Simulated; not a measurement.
# O18Ca3Ba6W3, PBEsol: a self-consistent calculation at fixed positions

Program: an electronic-structure code (development build), plane waves with its own PAW datasets. The cell is a slab in vacuum. It was generated, and needn't be a real material.

## Input

Lengths are in Å, energies in eV and positions fractional. Keys for the starting density, mixing and convergence are left out.

```yaml
crystal:
  lattice:
    - [6.110619, 0.0, 0.0]
    - [-0.078975, -6.146334, 0.0]
    - [0.0, 0.0, 28.13064535]
  atoms:
    - { symbol: O, position: [0.297649, 0.383949, 0.30444652] }
    - { symbol: O, position: [0.822887, 0.839347, 0.45292448] }
    - { symbol: O, position: [0.36506, 0.362656, 0.609914] }
    - { symbol: O, position: [0.835941, 0.33491, 0.30216157] }
    - { symbol: O, position: [0.338401, 0.788088, 0.46374023] }
    - { symbol: O, position: [0.860521, 0.329921, 0.6131047] }
    - { symbol: O, position: [0.881319, 0.86736, 0.30242624] }
    - { symbol: O, position: [0.418845, 0.304976, 0.45868311] }
    - { symbol: O, position: [0.924439, 0.799707, 0.60706216] }
    - { symbol: O, position: [0.356052, 0.914856, 0.30311585] }
    - { symbol: O, position: [0.913616, 0.411693, 0.45722606] }
    - { symbol: O, position: [0.402634, 0.900814, 0.61719838] }
    - { symbol: Ca, position: [0.606016, 0.603888, 0.30318545] }
    - { symbol: Ca, position: [0.134479, 0.07606, 0.45679104] }
    - { symbol: Ca, position: [0.641336, 0.57017, 0.60839833] }
    - { symbol: Ba, position: [0.610758, 0.098001, 0.37439263] }
    - { symbol: Ba, position: [0.102721, 0.61721, 0.53036652] }
    - { symbol: Ba, position: [0.633583, 0.088809, 0.6862882] }
    - { symbol: Ba, position: [0.122348, 0.618211, 0.37985271] }
    - { symbol: Ba, position: [0.641914, 0.100995, 0.53461406] }
    - { symbol: Ba, position: [0.140646, 0.582686, 0.68765459] }
    - { symbol: W, position: [0.106082, 0.13404, 0.30762714] }
    - { symbol: W, position: [0.638304, 0.550691, 0.45057542] }
    - { symbol: W, position: [0.137627, 0.087036, 0.60495763] }
    - { symbol: O, position: [0.602395, 0.623831, 0.39134982] }
    - { symbol: O, position: [0.130702, 0.077555, 0.54348279] }
    - { symbol: O, position: [0.650994, 0.603821, 0.69783843] }
    - { symbol: O, position: [0.11129, 0.105446, 0.37060208] }
    - { symbol: O, position: [0.656529, 0.638064, 0.52512807] }
    - { symbol: O, position: [0.182872, 0.080649, 0.67564279] }
kpoints:
  mp_grid: { grid: [3, 3, 1], shift: [0.5, 0.5, 0.0] }
magnetization:
  spin_polarized: false
scf:
  occupations: { method: methfessel_paxton, width: 0.2614 }
  lower_state_search: "off"
hamiltonian:
  pseudopotentials: { kind: paw }
  xc: pbesol
efield:
  axis: 3
  dipole_correction: true
  amplitude: 0.033
basis:
  ecutwfc: 420
```

## Result

- Free energy: -81447.8862 eV per cell, -2714.9295 eV per atom (its zero depends on the PAW datasets)
- Energy extrapolated to zero smearing: -81447.9021 eV per cell
- Valence electrons: 240
- k-points at the start of the run: 5
- Spin: not polarised

Electrons near each atom are the smooth valence density's integral over a sphere (radii in Å: O 0.95, Ca 1.40, Ba 1.40, W 1.40). The spheres may overlap, only waves up to 11 Å⁻¹ are summed, and the values aren't ionic charges.

| Atom | Electrons |
|---|---|
| O 1 | 5.65 |
| O 2 | 5.59 |
| O 3 | 5.59 |
| O 4 | 5.59 |
| O 5 | 5.57 |
| O 6 | 5.59 |
| O 7 | 5.54 |
| O 8 | 5.62 |
| O 9 | 5.57 |
| O 10 | 5.56 |
| O 11 | 5.67 |
| O 12 | 5.59 |
| Ca 13 | 8.58 |
| Ca 14 | 8.70 |
| Ca 15 | 8.98 |
| Ba 16 | 7.34 |
| Ba 17 | 7.39 |
| Ba 18 | 7.31 |
| Ba 19 | 7.34 |
| Ba 20 | 7.32 |
| Ba 21 | 7.28 |
| W 22 | 12.91 |
| W 23 | 13.11 |
| W 24 | 12.94 |
| O 25 | 5.80 |
| O 26 | 5.83 |
| O 27 | 5.43 |
| O 28 | 5.75 |
| O 29 | 5.55 |
| O 30 | 5.59 |

Long-wave Fourier components of the smooth valence density, as the integral over the cell of the density times exp(-iG·r), in electrons:

| h k l | d, Å | Re | Im |
|---|---|---|---|
| 0 0 1 | 28.131 | -165 | -13.9 |
| 0 0 2 | 14.065 | 20.6 | 4.47 |
| 0 0 3 | 9.377 | 52.3 | 14.9 |
| 0 0 4 | 7.033 | -21.1 | -11.1 |
| 0 1 0 | 6.146 | 1.93 | -1.84 |
| 1 0 0 | 6.110 | 4.39 | -2.23 |
| 0 1 1 | 6.005 | -2.33 | -0.88 |
| 0 1 -1 | 6.005 | 2.79 | -1.36 |
| 1 0 1 | 5.971 | -2.44 | -2.83 |
| 1 0 -1 | 5.971 | -2.32 | 2.94 |
| 0 1 2 | 5.632 | -7.07 | 1.57 |
| 0 1 -2 | 5.632 | -3.35 | 12.5 |
| 0 0 5 | 5.626 | -25.3 | -20.7 |
| 1 0 2 | 5.604 | -5.27 | 3.21 |

This state isn't known to be the ground state.
